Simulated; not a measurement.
# K2MoBr6Na, a composed functional: a self-consistent calculation at fixed positions

Program: an electronic-structure code (development build), plane waves with its own PAW datasets. The cell is a known structure type with other elements put in, then strained and with its atoms displaced. It was generated, and needn't be a real material.

## Input

Lengths are in Å, energies in eV and positions fractional. Keys for the starting density, mixing and convergence are left out.

```yaml
crystal:
  lattice:
    - [0.107287, 5.417033, 5.45237]
    - [5.495854, 0.236131, 5.323526]
    - [5.551414, 5.343749, 0.180572]
  atoms:
    - { symbol: K, position: [0.75377, 0.714039, 0.77183] }
    - { symbol: K, position: [0.292561, 0.206705, 0.243157] }
    - { symbol: Mo, position: [0.493758, 0.47622, 0.515032] }
    - { symbol: Br, position: [0.228863, 0.752319, 0.752712] }
    - { symbol: Br, position: [0.697376, 0.302651, 0.730663] }
    - { symbol: Br, position: [0.698669, 0.254267, 0.305721] }
    - { symbol: Br, position: [0.306255, 0.716924, 0.248802] }
    - { symbol: Br, position: [0.694439, 0.720507, 0.278209] }
    - { symbol: Br, position: [0.300639, 0.236225, 0.75089] }
    - { symbol: Na, position: [0.029255, 0.045609, 0.903446] }
kpoints:
  mp_grid: { grid: [3, 3, 3], shift: [0.0, 0.5, 0.0] }
magnetization:
  spin_polarized: false
scf:
  occupations: { method: fermi_dirac }
  lower_state_search: "off"
hamiltonian:
  pseudopotentials: { kind: paw }
  xc: { exchange: { rpbe: 0.32, rpw86: 0.68 }, correlation: lda }
basis:
  ecutwfc: 420
```

## Result

- Free energy: -26780.1625 eV per cell, -2678.0162 eV per atom (its zero depends on the PAW datasets)
- Energy extrapolated to zero smearing: -26779.9931 eV per cell
- Valence electrons: 83
- k-points at the start of the run: 14
- Spin: not polarised

Electrons near each atom are the smooth valence density's integral over a sphere (radii in Å: K 1.40, Mo 1.40, Br 1.40, Na 1.40). The spheres may overlap, only waves up to 11 Å⁻¹ are summed, and the values aren't ionic charges.

| Atom | Electrons |
|---|---|
| K 1 | 7.78 |
| K 2 | 7.79 |
| Mo 3 | 13.23 |
| Br 4 | 6.17 |
| Br 5 | 6.40 |
| Br 6 | 6.27 |
| Br 7 | 6.26 |
| Br 8 | 6.29 |
| Br 9 | 6.37 |
| Na 10 | 8.39 |

Long-wave Fourier components of the smooth valence density, as its integral over the cell times exp(-iG·r), in electrons:

| h k l | d, Å | Re | Im |
|---|---|---|---|
| 1 1 1 | 6.371 | -9.56 | -0.18 |
| 1 0 0 | 6.206 | -14.4 | -2.00 |
| 0 0 1 | 6.083 | -7.27 | 5.98 |
| 0 1 0 | 6.000 | -7.18 | -3.66 |
| 0 1 1 | 5.468 | 15.9 | 2.98 |
| 1 1 0 | 5.291 | 15.3 | -2.97 |
| 1 0 1 | 5.254 | 15.6 | 4.47 |
| 1 1 2 | 3.846 | 18.7 | 5.64 |
| 2 1 1 | 3.842 | 22.4 | 1.52 |
| 1 2 1 | 3.818 | 19.9 | 2.78 |
| 1 0 -1 | 3.787 | 19.0 | -9.65 |
| 1 -1 0 | 3.733 | 20.4 | -8.10 |
| 0 1 -1 | 3.624 | 17.0 | 0.44 |
| 1 2 2 | 3.330 | -0.72 | 1.57 |

This state isn't known to be the ground state.
